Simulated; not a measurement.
# Si8Ni2Ce3, PBE: a self-consistent calculation at fixed positions

Program: an electronic-structure code (development build), plane waves with its own PAW datasets. The cell is strained, with displaced atoms. It was generated, and needn't be a real material.

## Input

Lengths are in Å, energies in eV and positions fractional. Keys for the starting density, mixing and convergence are left out.

```yaml
crystal:
  lattice:
    - [4.229577, 0.079659, 0.018937]
    - [1.861715, -13.154648, 0.403379]
    - [-0.019371, 0.126831, -4.194783]
  atoms:
    - { symbol: Si, position: [0.409693, 0.183374, 0.988256] }
    - { symbol: Si, position: [0.604684, 0.813344, 0.002142] }
    - { symbol: Si, position: [0.452212, 0.09197, 0.503336] }
    - { symbol: Si, position: [0.544815, 0.908103, 0.498654] }
    - { symbol: Si, position: [0.218729, 0.549993, 0.006735] }
    - { symbol: Si, position: [0.770238, 0.448601, 0.994842] }
    - { symbol: Ni, position: [0.13775, 0.730726, 0.998787] }
    - { symbol: Ni, position: [0.862903, 0.268205, 0.999382] }
    - { symbol: Ce, position: [0.998611, 0.002282, 0.99772] }
    - { symbol: Si, position: [0.089777, 0.809193, 0.498242] }
    - { symbol: Si, position: [0.902933, 0.187533, 0.496527] }
    - { symbol: Ce, position: [0.319579, 0.366194, 0.497111] }
    - { symbol: Ce, position: [0.678627, 0.631491, 0.497802] }
kpoints:
  mp_grid: { grid: [4, 2, 4], shift: [0.5, 0.0, 0.5] }
magnetization:
  spin_polarized: false
scf:
  occupations: { method: fermi_dirac }
  lower_state_search: "off"
hamiltonian:
  pseudopotentials: { kind: paw }
  xc: pbe
basis:
  ecutwfc: 420
```

## Result

- Free energy: -36500.5051 eV per cell, -2807.7312 eV per atom (its zero depends on the PAW datasets)
- Energy extrapolated to zero smearing: -36500.2033 eV per cell
- Valence electrons: 104
- k-points at the start of the run: 16
- Spin: not polarised

Electrons near each atom are the smooth valence density's integral over a sphere (radii in Å: Si 1.40, Ni 1.38, Ce 1.40). The spheres may overlap, only waves up to 11 Å⁻¹ are summed, and the values aren't ionic charges.

| Atom | Electrons |
|---|---|
| Si 1 | 3.57 |
| Si 2 | 3.52 |
| Si 3 | 3.72 |
| Si 4 | 3.65 |
| Si 5 | 3.39 |
| Si 6 | 3.39 |
| Ni 7 | 18.01 |
| Ni 8 | 18.00 |
| Ce 9 | 9.36 |
| Si 10 | 3.52 |
| Si 11 | 3.54 |
| Ce 12 | 9.32 |
| Ce 13 | 9.32 |

Long-wave Fourier components of the smooth valence density, as its integral over the cell times exp(-iG·r), in electrons:

| h k l | d, Å | Re | Im |
|---|---|---|---|
| 0 1 0 | 13.169 | -3.16 | -0.26 |
| 0 2 0 | 6.585 | -26.3 | -0.66 |
| 0 3 0 | 4.390 | 18.5 | -0.25 |
| 1 0 0 | 4.199 | 17.9 | 0.22 |
| 0 0 1 | 4.189 | 23.8 | 0.12 |
| 1 1 0 | 4.149 | 19.2 | 0.15 |
| 0 1 -1 | 4.063 | 5.22 | -0.35 |
| 0 1 1 | 3.924 | 5.35 | 0.23 |
| 1 -1 0 | 3.867 | -10.4 | 0.13 |
| 1 2 0 | 3.753 | -10.4 | -0.14 |
| 0 2 -1 | 3.635 | -20.2 | -0.22 |
| 0 2 1 | 3.442 | -20.1 | -0.41 |
| 1 -2 0 | 3.361 | -15.1 | 0.26 |
| 0 4 0 | 3.292 | 19.1 | -0.25 |

This state isn't known to be the ground state.
